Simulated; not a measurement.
# ZrOs, PBE: a self-consistent calculation at fixed positions

Program: an electronic-structure code (development build), plane waves with its own PAW datasets. The cell matches entry 1523503 of the Crystallography Open Database, at 1.034 times its volume per atom.

## Input

Lengths are in Å, energies in eV and positions fractional. Keys for the starting density, mixing and convergence are left out.

```yaml
crystal:
  lattice:
    - [3.30002, 0.0, 0.0]
    - [0.0, 3.30002, 0.0]
    - [0.0, 0.0, 3.30002]
  atoms:
    - { symbol: Zr, position: [0.5, 0.5, 0.5] }
    - { symbol: Os, position: [0.0, 0.0, 0.0] }
kpoints:
  mp_grid: { grid: [5, 5, 5], shift: [0.0, 0.0, 0.0] }
magnetization:
  spin_polarized: false
scf:
  occupations: { method: fermi_dirac }
  lower_state_search: "off"
hamiltonian:
  pseudopotentials: { kind: paw }
  xc: pbe
basis:
  ecutwfc: 420
```

## Result

- Free energy: -15569.5219 eV per cell, -7784.7609 eV per atom (its zero depends on the PAW datasets)
- Energy extrapolated to zero smearing: -15569.5099 eV per cell
- Valence electrons: 28
- k-points at the start of the run: 10
- Spin: not polarised

Electrons near each atom are the smooth valence density's integral over a sphere (radii in Å: Zr 1.40, Os 1.40). The spheres may overlap, only waves up to 11 Å⁻¹ are summed, and the values aren't ionic charges.

| Atom | Electrons |
|---|---|
| Zr 1 | 10.20 |
| Os 2 | 14.85 |

Long-wave Fourier components of the smooth valence density, as its integral over the cell times exp(-iG·r), in electrons:

| h k l | d, Å | Re | Im |
|---|---|---|---|
| 0 0 1 | 3.300 | 3.40 | 0.00 |
| 0 1 0 | 3.300 | 3.40 | 0.00 |
| 1 0 0 | 3.300 | 3.40 | 0.00 |
| 0 1 1 | 2.333 | 10.7 | 0.00 |
| 0 1 -1 | 2.333 | 10.7 | 0.00 |
| 1 0 1 | 2.333 | 10.7 | 0.00 |
| 1 0 -1 | 2.333 | 10.7 | 0.00 |
| 1 1 0 | 2.333 | 10.7 | 0.00 |
| 1 -1 0 | 2.333 | 10.7 | 0.00 |
| 1 1 1 | 1.905 | 1.72 | 0.00 |
| 1 1 -1 | 1.905 | 1.72 | 0.00 |
| 1 -1 1 | 1.905 | 1.72 | 0.00 |
| 1 -1 -1 | 1.905 | 1.72 | 0.00 |
| 0 0 2 | 1.650 | 5.23 | 0.00 |

This state isn't known to be the ground state.
